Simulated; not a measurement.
# Pb2Br2O2H2, LDA with spin-orbit coupling: a self-consistent calculation at fixed positions

Program: an electronic-structure code (development build), plane waves with its own PAW datasets. The cell is a known structure type with other elements put in, at an estimated volume. It was generated, and needn't be a real material.

## Input

Lengths are in Å, energies in eV and positions fractional. Keys for the starting density, mixing and convergence are left out.

```yaml
crystal:
  lattice:
    - [0.0, 4.039431, 0.0]
    - [5.477835, -2.019715, 0.0]
    - [-2.139527, 2.019715, -6.484507]
  atoms:
    - { symbol: Pb, position: [0.1719, 0.103, 0.7592] }
    - { symbol: Pb, position: [0.8281, 0.897, 0.2408] }
    - { symbol: Br, position: [0.4332, 0.6754, 0.809] }
    - { symbol: Br, position: [0.5668, 0.3246, 0.191] }
    - { symbol: O, position: [0.198, 0.805, 0.409] }
    - { symbol: O, position: [0.802, 0.195, 0.591] }
    - { symbol: H, position: [0.108, 0.626, 0.41] }
    - { symbol: H, position: [0.892, 0.374, 0.59] }
kpoints:
  mp_grid: { grid: [5, 4, 3], shift: [0.5, 0.5, 0.5] }
magnetization:
  noncollinear: true
  spin_orbit: true
scf:
  occupations: { method: fermi_dirac, width: 0.0377 }
hamiltonian:
  pseudopotentials: { kind: paw_fr }
  xc: lda
basis:
  ecutwfc: 420
```

## Result

- Free energy: -29811.2803 eV per cell, -3726.4100 eV per atom (its zero depends on the PAW datasets)
- Energy extrapolated to zero smearing: -29811.2803 eV per cell
- Valence electrons: 56
- k-points at the start of the run: 30
- Spin: spinor wavefunctions, with every site's spin moment under 0.01 μB

Electrons near each atom are the smooth valence density's integral over a sphere (radii in Å: Pb 1.40, Br 1.40, O 0.95, H 0.66). The spheres may overlap, only waves up to 11 Å⁻¹ are summed, and the values aren't ionic charges.

| Atom | Electrons |
|---|---|
| Pb 1 | 11.86 |
| Pb 2 | 11.86 |
| Br 3 | 6.04 |
| Br 4 | 6.04 |
| O 5 | 5.76 |
| O 6 | 5.76 |
| H 7 | 1.00 |
| H 8 | 1.00 |

Long-wave Fourier components of the smooth valence density, as the integral over the cell of the density times exp(-iG·r), in electrons:

| h k l | d, Å | Re | Im |
|---|---|---|---|
| 0 0 1 | 6.484 | -5.32 | 0.00 |
| 0 1 0 | 5.202 | 15.3 | 0.00 |
| 0 1 -1 | 4.870 | -13.3 | 0.00 |
| 1 0 0 | 3.731 | 5.38 | 0.00 |
| 1 -1 1 | 3.731 | 5.38 | 0.00 |
| 0 1 1 | 3.551 | 7.17 | 0.00 |
| 1 0 1 | 3.511 | 7.19 | 0.00 |
| 1 -1 0 | 3.511 | 7.19 | 0.00 |
| 0 1 -2 | 3.246 | 2.04 | 0.00 |
| 0 0 2 | 3.242 | -16.4 | 0.00 |
| 1 0 -1 | 3.014 | -14.9 | 0.00 |
| 1 -1 2 | 3.014 | -14.9 | 0.00 |
| 0 2 -1 | 2.727 | -14.1 | 0.00 |
| 1 1 0 | 2.707 | 9.88 | 0.00 |

This state isn't known to be the ground state.
